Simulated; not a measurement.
# Ti2La, a composed functional: a self-consistent calculation at fixed positions

Program: an electronic-structure code (development build), plane waves with its own PAW datasets. The cell is a known structure type with other elements put in, at an estimated volume. It was generated, and needn't be a real material.

## Input

Lengths are in Å, energies in eV and positions fractional. Keys for the starting density, mixing and convergence are left out.

```yaml
crystal:
  lattice:
    - [4.439474, 0.0, 0.0]
    - [-2.219737, 3.844701, 0.0]
    - [0.0, 0.0, 3.888881]
  atoms:
    - { symbol: Ti, position: [0.3333, 0.6667, 0.5], spin: 1.0 }
    - { symbol: Ti, position: [0.6666, 0.3333, 0.5], spin: 1.0 }
    - { symbol: La, position: [0.0, 0.0, 0.0] }
kpoints:
  mp_grid: { grid: [5, 5, 5], shift: [0, 0, 0] }
magnetization:
  spin_polarized: true
scf:
  occupations: { method: fermi_dirac }
hamiltonian:
  pseudopotentials: { kind: paw }
  xc:
    exchange: pbe
    correlation: pbe
    exx: { coeff: 0.265, omega: 0.122 }
basis:
  ecutwfc: 420
```

## Result

- Free energy: -11250.3040 eV per cell, -3750.1013 eV per atom (its zero depends on the PAW datasets)
- Energy extrapolated to zero smearing: -11250.2715 eV per cell
- Valence electrons: 35
- k-points at the start of the run: 27
- Spin: collinear
- Total spin moment of the cell: about -2.3 μB

Electrons near each atom are the smooth valence density's integral over a sphere (radii in Å: Ti 1.40, La 1.40). The spheres may overlap, only waves up to 11 Å⁻¹ are summed, and the values aren't ionic charges. The spin moments are the program's own, from other spheres that don't overlap.

| Atom | Electrons | Spin moment, μB |
|---|---|---|
| Ti 1 | 11.00 | -0.83 |
| Ti 2 | 11.00 | -0.83 |
| La 3 | 8.36 | 0.00 |

Long-wave Fourier components of the smooth valence density, as its integral over the cell times exp(-iG·r), in electrons:

| h k l | d, Å | Re | Im |
|---|---|---|---|
| 0 0 1 | 3.889 | -11.6 | 0.00 |
| 0 1 0 | 3.845 | -2.85 | 0.00 |
| 1 0 0 | 3.845 | -2.85 | 0.00 |
| 1 -1 0 | 3.845 | -2.85 | 0.00 |
| 0 1 1 | 2.734 | 9.99 | 0.00 |
| 0 1 -1 | 2.734 | 9.99 | 0.00 |
| 1 0 1 | 2.734 | 9.99 | 0.00 |
| 1 0 -1 | 2.734 | 9.99 | 0.00 |
| 1 -1 1 | 2.734 | 9.99 | 0.00 |
| 1 -1 -1 | 2.734 | 9.99 | 0.00 |
| 1 1 0 | 2.220 | 12.7 | 0.00 |
| 1 -2 0 | 2.220 | 12.7 | 0.00 |
| 2 -1 0 | 2.220 | 12.7 | 0.01 |
| 0 0 2 | 1.944 | 10.9 | 0.00 |

This state isn't known to be the ground state.
